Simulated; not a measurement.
# CoCl2, a composed functional: a self-consistent calculation at fixed positions

Program: an electronic-structure code (development build), plane waves with its own PAW datasets. The cell is strained, with displaced atoms. It was generated, and needn't be a real material.

## Input

Lengths are in Å, energies in eV and positions fractional. Keys for the starting density, mixing and convergence are left out.

```yaml
crystal:
  lattice:
    - [3.482132, -0.020138, 0.018308]
    - [-1.758506, 3.053233, 0.068399]
    - [-1.717063, 1.170294, 5.795779]
  atoms:
    - { symbol: Co, position: [0.96619, 0.013079, 0.995227], spin: 3.0 }
    - { symbol: Cl, position: [0.54237, 0.387649, 0.71899] }
    - { symbol: Cl, position: [0.368688, 0.574849, 0.242042] }
kpoints:
  mp_grid: { grid: [6, 6, 3], shift: [0, 0, 0] }
magnetization:
  spin_polarized: true
scf:
  occupations: { method: fermi_dirac }
hamiltonian:
  pseudopotentials: { kind: paw }
  xc:
    exchange: pbe
    correlation: pbe
    exx: { coeff: 0.211, omega: 0.247 }
basis:
  ecutwfc: 420
```

## Result

- Free energy: -7287.2470 eV per cell, -2429.0823 eV per atom (its zero depends on the PAW datasets)
- Energy extrapolated to zero smearing: -7287.2470 eV per cell
- Valence electrons: 31
- k-points at the start of the run: 56
- Spin: collinear
- Total spin moment of the cell: about 3.0 μB

Electrons near each atom are the smooth valence density's integral over a sphere (radii in Å: Co 1.39, Cl 1.28). The spheres may overlap, only waves up to 11 Å⁻¹ are summed, and the values aren't ionic charges. The spin moments are the program's own, from other spheres that don't overlap.

| Atom | Electrons | Spin moment, μB |
|---|---|---|
| Co 1 | 15.92 | 2.67 |
| Cl 2 | 6.25 | 0.11 |
| Cl 3 | 6.28 | 0.12 |

Long-wave Fourier components of the smooth valence density, as its integral over the cell times exp(-iG·r), in electrons:

| h k l | d, Å | Re | Im |
|---|---|---|---|
| 0 0 1 | 5.773 | 14.4 | 0.40 |
| 1 -1 -1 | 3.000 | 5.40 | 3.00 |
| 1 0 0 | 2.979 | 6.37 | 0.96 |
| 0 1 0 | 2.969 | 6.62 | -1.69 |
| 0 1 1 | 2.915 | 16.2 | 0.33 |
| 0 0 2 | 2.887 | 5.78 | -0.90 |
| 1 -1 0 | 2.852 | 14.2 | 3.94 |
| 1 0 -1 | 2.810 | 15.4 | 2.74 |
| 1 0 1 | 2.510 | 8.71 | 1.75 |
| 1 -1 -2 | 2.505 | 9.39 | 2.78 |
| 0 1 -1 | 2.431 | 8.52 | -1.25 |
| 0 1 2 | 2.345 | 14.0 | 0.92 |
| 1 -1 1 | 2.266 | 13.4 | 4.36 |
| 1 0 -2 | 2.233 | 13.4 | 1.70 |

This state isn't known to be the ground state.
